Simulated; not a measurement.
# PdS2Sn8Na2, a composed functional: a self-consistent calculation at fixed positions

Program: an electronic-structure code (development build), plane waves with its own PAW datasets. The cell is disordered. It was generated, and needn't be a real material.

## Input

Lengths are in Å, energies in eV and positions fractional. Keys for the starting density, mixing and convergence are left out.

```yaml
crystal:
  lattice:
    - [6.799327, -0.275832, -0.674364]
    - [-0.708253, 7.252108, -1.148334]
    - [0.141451, -0.161707, 7.524402]
  atoms:
    - { symbol: Pd, position: [0.917642, 0.189775, 0.682294] }
    - { symbol: S, position: [0.219141, 0.407287, 0.342843] }
    - { symbol: S, position: [0.908628, 0.766441, 0.140954] }
    - { symbol: Sn, position: [0.277508, 0.060776, 0.860108] }
    - { symbol: Sn, position: [0.683743, 0.935375, 0.895308] }
    - { symbol: Sn, position: [0.424374, 0.097319, 0.264768] }
    - { symbol: Sn, position: [0.671252, 0.838833, 0.449794] }
    - { symbol: Sn, position: [0.215034, 0.793901, 0.427795] }
    - { symbol: Sn, position: [0.465279, 0.513545, 0.67562] }
    - { symbol: Sn, position: [0.87465, 0.146495, 0.268236] }
    - { symbol: Sn, position: [0.311503, 0.707803, 0.026333] }
    - { symbol: Na, position: [0.623492, 0.410092, 0.059] }
    - { symbol: Na, position: [0.943847, 0.6321, 0.708194] }
kpoints:
  mp_grid: { grid: [3, 3, 3], shift: [0.0, 0.0, 0.0] }
magnetization:
  spin_polarized: false
scf:
  occupations: { method: fermi_dirac }
  lower_state_search: "off"
hamiltonian:
  pseudopotentials: { kind: paw }
  xc: { exchange: { slater: 0.8, rpbe: 0.2 }, correlation: pbe }
basis:
  ecutwfc: 420
```

## Result

- Free energy: -58396.4767 eV per cell, -4492.0367 eV per atom (its zero depends on the PAW datasets)
- Energy extrapolated to zero smearing: -58396.3567 eV per cell
- Valence electrons: 160
- k-points at the start of the run: 14
- Spin: not polarised

Electrons near each atom are the smooth valence density's integral over a sphere (radii in Å: Pd 1.40, S 1.32, Sn 1.40, Na 1.40). The spheres may overlap, only waves up to 11 Å⁻¹ are summed, and the values aren't ionic charges.

| Atom | Electrons |
|---|---|
| Pd 1 | 16.96 |
| S 2 | 5.09 |
| S 3 | 5.10 |
| Sn 4 | 12.08 |
| Sn 5 | 12.13 |
| Sn 6 | 12.18 |
| Sn 7 | 12.11 |
| Sn 8 | 12.12 |
| Sn 9 | 12.04 |
| Sn 10 | 12.11 |
| Sn 11 | 12.15 |
| Na 12 | 8.24 |
| Na 13 | 8.27 |

Long-wave Fourier components of the smooth valence density, as its integral over the cell times exp(-iG·r), in electrons:

| h k l | d, Å | Re | Im |
|---|---|---|---|
| 0 0 1 | 7.367 | -1.96 | 3.97 |
| 0 1 0 | 7.190 | 24.8 | 7.40 |
| 1 0 0 | 6.753 | -7.72 | 1.46 |
| 0 1 -1 | 5.717 | 1.15 | 8.02 |
| 1 -1 0 | 5.296 | -5.90 | 17.4 |
| 1 0 -1 | 5.254 | -6.28 | -9.81 |
| 1 0 1 | 4.741 | -17.2 | 4.18 |
| 0 1 1 | 4.717 | 3.05 | -10.1 |
| 1 1 0 | 4.618 | 15.1 | -2.13 |
| 1 -1 1 | 4.427 | -10.5 | -0.74 |
| 1 1 -1 | 4.303 | -9.91 | -2.25 |
| 1 -1 -1 | 4.184 | 3.30 | -24.5 |
| 0 0 2 | 3.684 | -12.7 | 5.98 |
| 1 1 1 | 3.613 | 9.92 | 1.65 |

This state isn't known to be the ground state.
